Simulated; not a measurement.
# Cu4Sc4O8, PBE +U: a self-consistent calculation at fixed positions

Program: an electronic-structure code (development build), plane waves with its own PAW datasets. The cell matches entry 4000166 of the Crystallography Open Database, at 0.970 times its volume per atom.

## Input

Lengths are in Å, energies in eV and positions fractional. Keys for the starting density, mixing and convergence are left out.

```yaml
crystal:
  lattice:
    - [3.20253968, 0.0, 11.30593405]
    - [-1.60126984, 2.77348231, 0.0]
    - [3.20253968, 0.0, -11.30593405]
  atoms:
    - { symbol: Cu, position: [0.29165, 0.6667, 0.04165], spin: 1.0 }
    - { symbol: Cu, position: [0.79165, 0.6667, 0.54165], spin: -1.0 }
    - { symbol: Cu, position: [0.2083, 0.3333, 0.4583], spin: 1.0 }
    - { symbol: Cu, position: [0.7083, 0.3333, 0.9583], spin: -1.0 }
    - { symbol: Sc, position: [0.0, 0.0, 0.0] }
    - { symbol: Sc, position: [0.5, 0.0, 0.5] }
    - { symbol: Sc, position: [0.25, 0.0, 0.75] }
    - { symbol: Sc, position: [0.75, 0.0, 0.25] }
    - { symbol: O, position: [0.21157, 0.6667, 0.12173] }
    - { symbol: O, position: [0.71157, 0.6667, 0.62173] }
    - { symbol: O, position: [0.12822, 0.3333, 0.53838] }
    - { symbol: O, position: [0.62822, 0.3333, 0.03838] }
    - { symbol: O, position: [0.37173, 0.6667, 0.96157] }
    - { symbol: O, position: [0.87173, 0.6667, 0.46157] }
    - { symbol: O, position: [0.28843, 0.3334, 0.37827] }
    - { symbol: O, position: [0.78843, 0.3334, 0.87827] }
kpoints:
  mp_grid: { grid: [4, 6, 4], shift: [0.5, 0.0, 0.5] }
magnetization:
  spin_polarized: true
scf:
  occupations: { method: gaussian, width: 0.0147 }
hamiltonian:
  pseudopotentials: { kind: paw }
  xc: pbe
  hubbard:
    projectors: all-electron-ortho-atomic
    sites: [{ species: Cu, l: d, u: 2.69, j: 0.4 }]
total_charge: -2
basis:
  ecutwfc: 420
```

## Result

- Free energy: -39575.4249 eV per cell, -2473.4641 eV per atom (its zero depends on the PAW datasets)
- Energy extrapolated to zero smearing: -39575.4242 eV per cell
- Valence electrons: 170
- k-points at the start of the run: 48
- Spin: collinear, with every site's spin moment under 0.01 μB

Electrons near each atom are the smooth valence density's integral over a sphere (radii in Å: Cu 1.40, Sc 1.40, O 0.95). The spheres may overlap, only waves up to 11 Å⁻¹ are summed, and the values aren't ionic charges.

| Atom | Electrons |
|---|---|
| Cu 1 | 19.24 |
| Cu 2 | 19.24 |
| Cu 3 | 19.24 |
| Cu 4 | 19.24 |
| Sc 5 | 10.18 |
| Sc 6 | 10.18 |
| Sc 7 | 10.18 |
| Sc 8 | 10.18 |
| O 9 | 5.82 |
| O 10 | 5.82 |
| O 11 | 5.82 |
| O 12 | 5.82 |
| O 13 | 5.82 |
| O 14 | 5.82 |
| O 15 | 5.82 |
| O 16 | 5.82 |

Long-wave Fourier components of the smooth valence density, as its integral over the cell times exp(-iG·r), in electrons:

| h k l | d, Å | Re | Im |
|---|---|---|---|
| 2 0 -2 | 5.653 | -14.5 | 0.00 |
| 4 0 -4 | 2.826 | 59.4 | 0.00 |
| 0 1 0 | 2.773 | -21.4 | 0.00 |
| 1 0 1 | 2.773 | -21.4 | -0.01 |
| 1 -1 1 | 2.773 | -21.4 | -0.01 |
| 1 1 -1 | 2.694 | 63.2 | 0.00 |
| 1 -1 -1 | 2.694 | -63.3 | 0.00 |
| 0 0 2 | 2.694 | 63.2 | 0.02 |
| 0 1 -2 | 2.694 | -63.2 | 0.02 |
| 2 0 0 | 2.694 | -63.2 | -0.02 |
| 2 -1 0 | 2.694 | 63.2 | 0.02 |
| 2 -1 -2 | 2.490 | 41.0 | 0.00 |
| 2 1 -2 | 2.490 | 41.0 | 0.00 |
| 1 0 -3 | 2.490 | 41.1 | 0.00 |

This state isn't known to be the ground state.
